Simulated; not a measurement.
# La2Fe2O6, a composed functional: a self-consistent calculation at fixed positions

Program: an electronic-structure code (development build), plane waves with its own PAW datasets. The cell matches entry 1561808 of the Crystallography Open Database, at 0.990 times its volume per atom.

## Input

Lengths are in Å, energies in eV and positions fractional. Keys for the starting density, mixing and convergence are left out.

```yaml
crystal:
  lattice:
    - [2.80490972, 1.61941388, 4.54562492]
    - [-2.80490972, 1.61941388, 4.54562492]
    - [0.0, -3.23882777, 4.54562492]
  atoms:
    - { symbol: La, position: [0.25, 0.25, 0.25] }
    - { symbol: La, position: [0.75, 0.75, 0.75] }
    - { symbol: Fe, position: [0.0, 0.0, 0.0] }
    - { symbol: Fe, position: [0.5, 0.5, 0.5] }
    - { symbol: O, position: [0.30786, 0.19204, 0.75] }
    - { symbol: O, position: [0.75, 0.30786, 0.19204] }
    - { symbol: O, position: [0.19204, 0.75, 0.30786] }
    - { symbol: O, position: [0.69214, 0.80796, 0.25] }
    - { symbol: O, position: [0.25, 0.69214, 0.80796] }
    - { symbol: O, position: [0.80796, 0.25, 0.69214] }
kpoints:
  mp_grid: { grid: [4, 4, 4], shift: [0.0, 0.0, 0.0] }
magnetization:
  spin_polarized: false
scf:
  occupations: { method: fermi_dirac }
  lower_state_search: "off"
hamiltonian:
  pseudopotentials: { kind: paw }
  xc: { exchange: b88, correlation: lda }
basis:
  ecutwfc: 420
```

## Result

- Free energy: -25177.2267 eV per cell, -2517.7227 eV per atom (its zero depends on the PAW datasets)
- Energy extrapolated to zero smearing: -25177.0399 eV per cell
- Valence electrons: 90
- k-points at the start of the run: 14
- Spin: not polarised

Electrons near each atom are the smooth valence density's integral over a sphere (radii in Å: La 1.40, Fe 1.40, O 0.95). The spheres may overlap, only waves up to 11 Å⁻¹ are summed, and the values aren't ionic charges.

| Atom | Electrons |
|---|---|
| La 1 | 8.13 |
| La 2 | 8.13 |
| Fe 3 | 16.17 |
| Fe 4 | 16.16 |
| O 5 | 5.69 |
| O 6 | 5.69 |
| O 7 | 5.69 |
| O 8 | 5.69 |
| O 9 | 5.69 |
| O 10 | 5.69 |

Long-wave Fourier components of the smooth valence density, as its integral over the cell times exp(-iG·r), in electrons:

| h k l | d, Å | Re | Im |
|---|---|---|---|
| 1 1 1 | 4.546 | 0.02 | 0.00 |
| 0 1 1 | 3.957 | 23.0 | 0.00 |
| 1 0 1 | 3.957 | 23.0 | 0.00 |
| 1 1 0 | 3.957 | 23.0 | 0.00 |
| 0 1 -1 | 2.805 | 19.2 | 0.00 |
| 1 0 -1 | 2.805 | 19.2 | 0.00 |
| 1 -1 0 | 2.805 | 19.2 | 0.00 |
| 2 1 1 | 2.791 | 21.3 | 0.00 |
| 1 1 2 | 2.791 | 21.3 | 0.00 |
| 1 2 1 | 2.791 | 21.3 | 0.00 |
| 2 1 0 | 2.387 | 10.5 | 0.00 |
| 0 1 2 | 2.387 | -10.5 | 0.00 |
| 0 2 1 | 2.387 | 10.5 | 0.00 |
| 1 0 2 | 2.387 | 10.5 | 0.00 |

This state isn't known to be the ground state.
